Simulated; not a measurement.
# Ag2Bi4, BLYP: a self-consistent calculation at fixed positions

Program: an electronic-structure code (development build), plane waves with its own PAW datasets. The cell is a known structure type with other elements put in, at an estimated volume, with no exact symmetry. It was generated, and needn't be a real material.

## Input

Lengths are in Å, energies in eV and positions fractional. Keys for the starting density, mixing and convergence are left out.

```yaml
crystal:
  lattice:
    - [4.50133643, 0.00496149, -0.0042731]
    - [2.24091378, -8.82622346, -0.00176451]
    - [0.00423362, 0.00018728, -4.47549839]
  atoms:
    - { symbol: Ag, position: [0.064093, 0.77717, 0.750498] }
    - { symbol: Ag, position: [0.888219, 0.218887, 0.248734] }
    - { symbol: Bi, position: [0.752925, 0.505295, 0.762529] }
    - { symbol: Bi, position: [0.24613, 0.5274, 0.237195] }
    - { symbol: Bi, position: [0.426462, 0.126599, 0.735167] }
    - { symbol: Bi, position: [0.570768, 0.897878, 0.238674] }
kpoints:
  mp_grid: { grid: [4, 2, 4], shift: [0.0, 0.5, 0.5] }
magnetization:
  spin_polarized: false
scf:
  occupations: { method: methfessel_paxton, width: 0.0672 }
  lower_state_search: "off"
hamiltonian:
  pseudopotentials: { kind: paw }
  xc: blyp
basis:
  ecutwfc: 420
```

## Result

- Free energy: -64910.9158 eV per cell, -10818.4860 eV per atom (its zero depends on the PAW datasets)
- Energy extrapolated to zero smearing: -64910.9162 eV per cell
- Valence electrons: 98
- k-points at the start of the run: 16
- Spin: not polarised

Electrons near each atom are the smooth valence density's integral over a sphere (radii in Å: Ag 1.40, Bi 1.40). The spheres may overlap, only waves up to 11 Å⁻¹ are summed, and the values aren't ionic charges.

| Atom | Electrons |
|---|---|
| Ag 1 | 17.95 |
| Ag 2 | 17.91 |
| Bi 3 | 12.83 |
| Bi 4 | 12.83 |
| Bi 5 | 12.80 |
| Bi 6 | 12.80 |

Long-wave Fourier components of the smooth valence density, as its integral over the cell times exp(-iG·r), in electrons:

| h k l | d, Å | Re | Im |
|---|---|---|---|
| 0 1 0 | 8.829 | -0.06 | 1.29 |
| 0 0 1 | 4.476 | 1.68 | -0.01 |
| 0 2 0 | 4.414 | -5.23 | -5.54 |
| 1 0 0 | 4.364 | 7.23 | 3.79 |
| 1 1 0 | 4.359 | 0.88 | 4.65 |
| 0 1 -1 | 3.992 | 13.0 | 2.76 |
| 0 1 1 | 3.992 | -16.3 | -0.35 |
| 1 -1 0 | 3.579 | -19.0 | -2.19 |
| 1 2 0 | 3.572 | -29.2 | -1.06 |
| 0 2 -1 | 3.143 | -3.24 | 3.32 |
| 0 2 1 | 3.143 | 5.91 | -1.22 |
| 1 0 1 | 3.127 | 4.55 | 2.69 |
| 1 1 1 | 3.126 | -6.71 | -4.86 |
| 1 0 -1 | 3.122 | -3.97 | -1.44 |

This state isn't known to be the ground state.
